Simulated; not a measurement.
# CH3, PBE: a self-consistent calculation at fixed positions

Program: an electronic-structure code (development build), plane waves with its own PAW datasets. The system is an isolated atom, molecule or cluster in a periodic box.

## Input

Lengths are in Å, energies in eV and positions fractional. Keys for the starting density, mixing and convergence are left out.

```yaml
crystal:
  lattice:
    - [10.233, 0.0, 0.0]
    - [0.0, 9.914066, 0.0]
    - [0.0, 0.0, 9.579433]
  atoms:
    - { symbol: C, position: [0.490071405, 0.526338376, 0.529470459], spin: 1.0 }
    - { symbol: H, position: [0.471422609, 0.42115169, 0.531791178] }
    - { symbol: H, position: [0.582886119, 0.54354761, 0.480542271] }
    - { symbol: H, position: [0.417113881, 0.57884831, 0.468208822] }
kpoints:
  mp_grid: { grid: [1, 1, 1], shift: [0.0, 0.0, 0.0] }
magnetization:
  spin_polarized: true
scf:
  occupations: { method: fermi_dirac }
hamiltonian:
  pseudopotentials: { kind: paw }
  xc: pbe
basis:
  ecutwfc: 420
```

## Result

- Free energy: -296.9822 eV per cell, -74.2456 eV per atom (its zero depends on the PAW datasets)
- Energy extrapolated to zero smearing: -296.9822 eV per cell
- Valence electrons: 7
- k-points at the start of the run: 1
- Spin: collinear
- Total spin moment of the cell: about 1.0 μB

Electrons near each atom are the smooth valence density's integral over a sphere (radii in Å: C 1.06, H 0.66). The spheres may overlap, only waves up to 11 Å⁻¹ are summed, and the values aren't ionic charges. The spin moments are the program's own, from other spheres that don't overlap.

| Atom | Electrons | Spin moment, μB |
|---|---|---|
| C 1 | 4.24 | 0.17 |
| H 2 | 0.91 | 0.00 |
| H 3 | 0.89 | 0.00 |
| H 4 | 0.88 | 0.00 |

Long-wave Fourier components of the smooth valence density, as its integral over the cell times exp(-iG·r), in electrons:

| h k l | d, Å | Re | Im |
|---|---|---|---|
| 1 0 0 | 10.233 | -6.43 | -0.41 |
| 0 1 0 | 9.914 | -6.37 | 0.91 |
| 0 0 1 | 9.579 | -6.52 | 0.65 |
| 1 1 0 | 7.120 | 5.91 | -0.45 |
| 1 -1 0 | 7.120 | 5.81 | 1.12 |
| 1 0 1 | 6.993 | 6.04 | -0.26 |
| 1 0 -1 | 6.993 | 5.95 | 1.01 |
| 0 1 1 | 6.889 | 6.00 | -1.44 |
| 0 1 -1 | 6.889 | 5.88 | -0.25 |
| 1 1 1 | 5.715 | -5.61 | 0.98 |
| 1 1 -1 | 5.715 | -5.43 | -0.13 |
| 1 -1 1 | 5.715 | -5.41 | -0.43 |
| 1 -1 -1 | 5.715 | -5.43 | -1.66 |
| 2 0 0 | 5.117 | 4.99 | 0.70 |

This state isn't known to be the ground state.
